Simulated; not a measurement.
# OLiS4Zn, Hartree-Fock: a self-consistent calculation at fixed positions

Program: an electronic-structure code (development build), plane waves with its own PAW datasets. The cell is a known structure type with other elements put in, at an estimated volume. It was generated, and needn't be a real material.

## Input

Lengths are in Å, energies in eV and positions fractional. Keys for the starting density, mixing and convergence are left out.

```yaml
crystal:
  lattice:
    - [0.0, 5.668413, 0.0]
    - [5.668413, 0.0, 0.0]
    - [2.834207, 2.834207, -4.402949]
  atoms:
    - { symbol: O, position: [0.75, 0.25, 0.5] }
    - { symbol: Li, position: [0.5, 0.5, 0.0] }
    - { symbol: S, position: [0.412, 0.9223, 0.7304] }
    - { symbol: S, position: [0.0777, 0.1424, 0.2696] }
    - { symbol: S, position: [0.8576, 0.3473, 0.7304] }
    - { symbol: S, position: [0.6527, 0.588, 0.2696] }
    - { symbol: Zn, position: [0.0, 0.0, 0.0] }
kpoints:
  mp_grid: { grid: [2, 2, 3], shift: [0, 0, 0] }
magnetization:
  spin_polarized: false
scf:
  occupations: { method: gaussian, width: 0.0218 }
hamiltonian:
  pseudopotentials: { kind: paw }
  xc: hf
basis:
  ecutwfc: 420
```

## Result

The hybrid ran on the mesh above. Its free energy and density were then corrected to a 4×4×4 mesh, by adding the change that a PBE run showed between the two meshes.

- Free energy: -7589.1139 eV per cell, -1084.1591 eV per atom (its zero depends on the PAW datasets)
- Valence electrons: 45
- k-points at the start of the run: 8
- Spin: not polarised

Electrons near each atom are the smooth valence density's integral over a sphere (radii in Å: O 0.95, Li 1.40, S 1.32, Zn 1.40). The spheres may overlap, only waves up to 11 Å⁻¹ are summed, and the values aren't ionic charges.

| Atom | Electrons |
|---|---|
| O 1 | 5.58 |
| Li 2 | 2.99 |
| S 3 | 5.16 |
| S 4 | 5.16 |
| S 5 | 5.17 |
| S 6 | 5.16 |
| Zn 7 | 11.45 |

Long-wave Fourier components of the smooth valence density, as its integral over the cell times exp(-iG·r), in electrons:

| h k l | d, Å | Re | Im |
|---|---|---|---|
| 0 1 0 | 4.766 | 8.11 | -7.67 |
| 1 0 0 | 4.766 | 8.12 | 7.67 |
| 0 1 1 | 4.766 | 8.14 | 7.64 |
| 1 0 1 | 4.766 | 8.10 | -7.64 |
| 0 0 1 | 4.403 | 4.99 | 0.00 |
| 1 1 1 | 4.008 | 6.47 | 0.00 |
| 1 -1 0 | 4.008 | 6.43 | 0.00 |
| 1 1 0 | 2.964 | 14.4 | -9.48 |
| 1 1 2 | 2.964 | 14.4 | 9.41 |
| 1 -1 1 | 2.964 | 14.4 | -9.47 |
| 1 -1 -1 | 2.964 | 14.4 | 9.46 |
| 0 2 1 | 2.834 | 5.60 | 0.01 |
| 2 0 1 | 2.834 | 5.59 | 0.01 |
| 0 1 -1 | 2.607 | 5.90 | 2.56 |

This state isn't known to be the ground state.
